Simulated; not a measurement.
# Cu2ZnSnS4, PBE: a self-consistent calculation at fixed positions

Program: an electronic-structure code (development build), plane waves with its own PAW datasets. The cell is strained, with displaced atoms. It was generated, and needn't be a real material.

## Input

Lengths are in Å, energies in eV and positions fractional. Keys for the starting density, mixing and convergence are left out.

```yaml
crystal:
  lattice:
    - [-0.13575, 5.553624, 0.208305]
    - [5.319342, -0.13575, -0.006954]
    - [2.598738, 2.500992, -5.472858]
  atoms:
    - { symbol: Cu, position: [0.999967, 0.984017, 0.005435] }
    - { symbol: Cu, position: [0.75055, 0.246586, 0.505676] }
    - { symbol: Zn, position: [0.251024, 0.741566, 0.498323] }
    - { symbol: Sn, position: [0.498945, 0.497749, 0.994789] }
    - { symbol: S, position: [0.388323, 0.884706, 0.743942] }
    - { symbol: S, position: [0.116179, 0.116797, 0.24441] }
    - { symbol: S, position: [0.893351, 0.377422, 0.746381] }
    - { symbol: S, position: [0.632102, 0.637244, 0.245386] }
kpoints:
  mp_grid: { grid: [4, 4, 3], shift: [0.0, 0.5, 0.5] }
magnetization:
  spin_polarized: false
scf:
  occupations: { method: fermi_dirac }
  lower_state_search: "off"
hamiltonian:
  pseudopotentials: { kind: paw }
  xc: pbe
basis:
  ecutwfc: 420
```

## Result

- Free energy: -26205.1103 eV per cell, -3275.6388 eV per atom (its zero depends on the PAW datasets)
- Energy extrapolated to zero smearing: -26205.1084 eV per cell
- Valence electrons: 88
- k-points at the start of the run: 24
- Spin: not polarised

Electrons near each atom are the smooth valence density's integral over a sphere (radii in Å: Cu 1.40, Zn 1.40, Sn 1.40, S 1.32). The spheres may overlap, only waves up to 11 Å⁻¹ are summed, and the values aren't ionic charges.

| Atom | Electrons |
|---|---|
| Cu 1 | 18.69 |
| Cu 2 | 18.58 |
| Zn 3 | 11.38 |
| Sn 4 | 12.42 |
| S 5 | 5.46 |
| S 6 | 5.44 |
| S 7 | 5.42 |
| S 8 | 5.46 |

Long-wave Fourier components of the smooth valence density, as its integral over the cell times exp(-iG·r), in electrons:

| h k l | d, Å | Re | Im |
|---|---|---|---|
| 0 0 1 | 5.562 | 0.95 | 0.29 |
| 1 0 0 | 5.111 | 6.45 | 6.97 |
| 1 0 1 | 4.815 | 5.88 | -7.94 |
| 0 1 0 | 4.796 | 6.38 | -5.00 |
| 0 1 1 | 4.795 | 7.47 | 7.09 |
| 1 -1 0 | 3.933 | 0.17 | -0.12 |
| 1 1 1 | 3.742 | 0.09 | 0.37 |
| 1 -1 -1 | 3.295 | 48.4 | 10.4 |
| 1 0 -1 | 3.193 | 6.95 | -5.42 |
| 1 1 0 | 3.180 | 46.1 | -9.17 |
| 1 -1 1 | 3.134 | 46.6 | -14.4 |
| 0 1 -1 | 3.041 | 5.62 | 8.47 |
| 0 1 2 | 3.041 | 4.93 | -6.69 |
| 1 1 2 | 3.034 | 45.9 | 11.6 |

This state isn't known to be the ground state.
